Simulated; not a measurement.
# La2Ni10, r2SCAN: a self-consistent calculation at fixed positions

Program: an electronic-structure code (development build), plane waves with its own PAW datasets. The cell is strained, with displaced atoms. It was generated, and needn't be a real material.

## Input

Lengths are in Å, energies in eV and positions fractional. Keys for the starting density, mixing and convergence are left out.

```yaml
crystal:
  lattice:
    - [2.605442, 4.472123, -0.054145]
    - [-2.495606, 4.358975, 4.007277]
    - [2.403074, -4.40502, 3.999244]
  atoms:
    - { symbol: La, position: [0.946716, 0.965968, 0.952416] }
    - { symbol: La, position: [0.9726, 0.516454, 0.479143] }
    - { symbol: Ni, position: [0.323151, 0.665308, 0.257688] }
    - { symbol: Ni, position: [0.276544, 0.149216, 0.876155] }
    - { symbol: Ni, position: [0.711182, 0.847973, 0.192903] }
    - { symbol: Ni, position: [0.70541, 0.297523, 0.677956] }
    - { symbol: Ni, position: [0.502242, 0.467911, 0.975394] }
    - { symbol: Ni, position: [0.456843, 0.996341, 0.454893] }
    - { symbol: Ni, position: [0.433749, 0.220439, 0.211325] }
    - { symbol: Ni, position: [0.526813, 0.707823, 0.759652] }
    - { symbol: Ni, position: [0.085598, 0.495559, 0.034691] }
    - { symbol: Ni, position: [0.985713, 0.98833, 0.486759] }
kpoints:
  mp_grid: { grid: [4, 3, 3], shift: [0.0, 0.5, 0.0] }
magnetization:
  spin_polarized: false
scf:
  occupations: { method: fermi_dirac, width: 0.0127 }
  lower_state_search: "off"
hamiltonian:
  pseudopotentials: { kind: paw }
  xc: r2scan
basis:
  ecutwfc: 500
```

## Result

- Free energy: -70979.8383 eV per cell, -5914.9865 eV per atom (its zero depends on the PAW datasets)
- Energy extrapolated to zero smearing: -70979.8342 eV per cell
- Valence electrons: 202
- k-points at the start of the run: 19
- Spin: not polarised

Electrons near each atom are the smooth valence density's integral over a sphere (radii in Å: La 1.40, Ni 1.38). The spheres may overlap, only waves up to 11 Å⁻¹ are summed, and the values aren't ionic charges.

| Atom | Electrons |
|---|---|
| La 1 | 8.45 |
| La 2 | 8.27 |
| Ni 3 | 18.34 |
| Ni 4 | 18.21 |
| Ni 5 | 18.08 |
| Ni 6 | 17.73 |
| Ni 7 | 17.83 |
| Ni 8 | 17.73 |
| Ni 9 | 18.41 |
| Ni 10 | 17.55 |
| Ni 11 | 18.60 |
| Ni 12 | 17.87 |

Long-wave Fourier components of the smooth valence density, as its integral over the cell times exp(-iG·r), in electrons:

| h k l | d, Å | Re | Im |
|---|---|---|---|
| 0 1 0 | 5.915 | 5.05 | -1.28 |
| 0 0 1 | 5.832 | 14.5 | -10.8 |
| 1 0 0 | 4.455 | -36.5 | -10.2 |
| 1 1 -1 | 4.425 | -51.0 | -8.11 |
| 1 0 -1 | 4.388 | 5.42 | -18.8 |
| 0 1 -1 | 4.322 | -53.9 | 1.24 |
| 1 1 0 | 4.304 | -3.32 | 8.27 |
| 0 1 1 | 4.002 | -18.0 | -12.6 |
| 1 -1 0 | 3.102 | 11.0 | 4.35 |
| 1 1 -2 | 3.057 | -22.7 | 12.1 |
| 1 2 -1 | 3.052 | -23.9 | -5.91 |
| 1 0 1 | 3.048 | -20.6 | -13.9 |
| 1 -1 -1 | 3.016 | 14.9 | -1.28 |
| 1 0 -2 | 2.984 | 13.4 | -5.54 |

This state isn't known to be the ground state.
